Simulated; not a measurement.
# Ni3Se2Pb2, r2SCAN: a self-consistent calculation at fixed positions

Program: an electronic-structure code (development build), plane waves with its own PAW datasets. The cell matches entry 8104159 of the Crystallography Open Database, at 1.014 times its volume per atom.

## Input

Lengths are in Å, energies in eV and positions fractional. Keys for the starting density, mixing and convergence are left out.

```yaml
crystal:
  lattice:
    - [2.821085, 4.886258, 0.0]
    - [-2.821085, 4.886258, 0.0]
    - [0.0, -3.257505, 4.783595]
  atoms:
    - { symbol: Ni, position: [0.0, 0.0, 0.5] }
    - { symbol: Ni, position: [0.5, 0.0, 0.5] }
    - { symbol: Ni, position: [0.0, 0.5, 0.5] }
    - { symbol: Se, position: [0.2809, 0.2809, 0.8427] }
    - { symbol: Se, position: [0.7191, 0.7191, 0.1573] }
    - { symbol: Pb, position: [0.5, 0.5, 0.5] }
    - { symbol: Pb, position: [0.0, 0.0, 0.0] }
kpoints:
  mp_grid: { grid: [4, 4, 4], shift: [0.0, 0.0, 0.5] }
magnetization:
  spin_polarized: false
scf:
  occupations: { method: fermi_dirac }
  lower_state_search: "off"
hamiltonian:
  pseudopotentials: { kind: paw }
  xc: r2scan
basis:
  ecutwfc: 500
```

## Result

- Free energy: -52335.7774 eV per cell, -7476.5396 eV per atom (its zero depends on the PAW datasets)
- Energy extrapolated to zero smearing: -52335.7223 eV per cell
- Valence electrons: 114
- k-points at the start of the run: 10
- Spin: not polarised

Electrons near each atom are the smooth valence density's integral over a sphere (radii in Å: Ni 1.38, Se 1.40, Pb 1.40). The spheres may overlap, only waves up to 11 Å⁻¹ are summed, and the values aren't ionic charges.

| Atom | Electrons |
|---|---|
| Ni 1 | 17.72 |
| Ni 2 | 17.72 |
| Ni 3 | 17.72 |
| Se 4 | 15.22 |
| Se 5 | 15.22 |
| Pb 6 | 11.99 |
| Pb 7 | 11.92 |

Long-wave Fourier components of the smooth valence density, as its integral over the cell times exp(-iG·r), in electrons:

| h k l | d, Å | Re | Im |
|---|---|---|---|
| 0 0 1 | 4.784 | -33.1 | 0.00 |
| 0 1 0 | 4.625 | 10.7 | 0.00 |
| 1 0 0 | 4.625 | 10.7 | 0.00 |
| 1 1 -1 | 4.625 | 10.7 | 0.00 |
| 0 1 -1 | 4.039 | -19.7 | 0.00 |
| 1 0 -1 | 4.039 | -19.7 | 0.00 |
| 1 1 0 | 4.039 | -19.7 | 0.00 |
| 0 1 1 | 2.892 | 16.1 | 0.00 |
| 1 0 1 | 2.892 | 16.1 | 0.00 |
| 1 1 -2 | 2.892 | 16.1 | 0.00 |
| 1 2 -1 | 2.821 | 21.6 | 0.00 |
| 1 -1 0 | 2.821 | 21.6 | 0.00 |
| 2 1 -1 | 2.821 | 21.6 | 0.00 |
| 0 1 -2 | 2.475 | -3.53 | 0.00 |

This state isn't known to be the ground state.
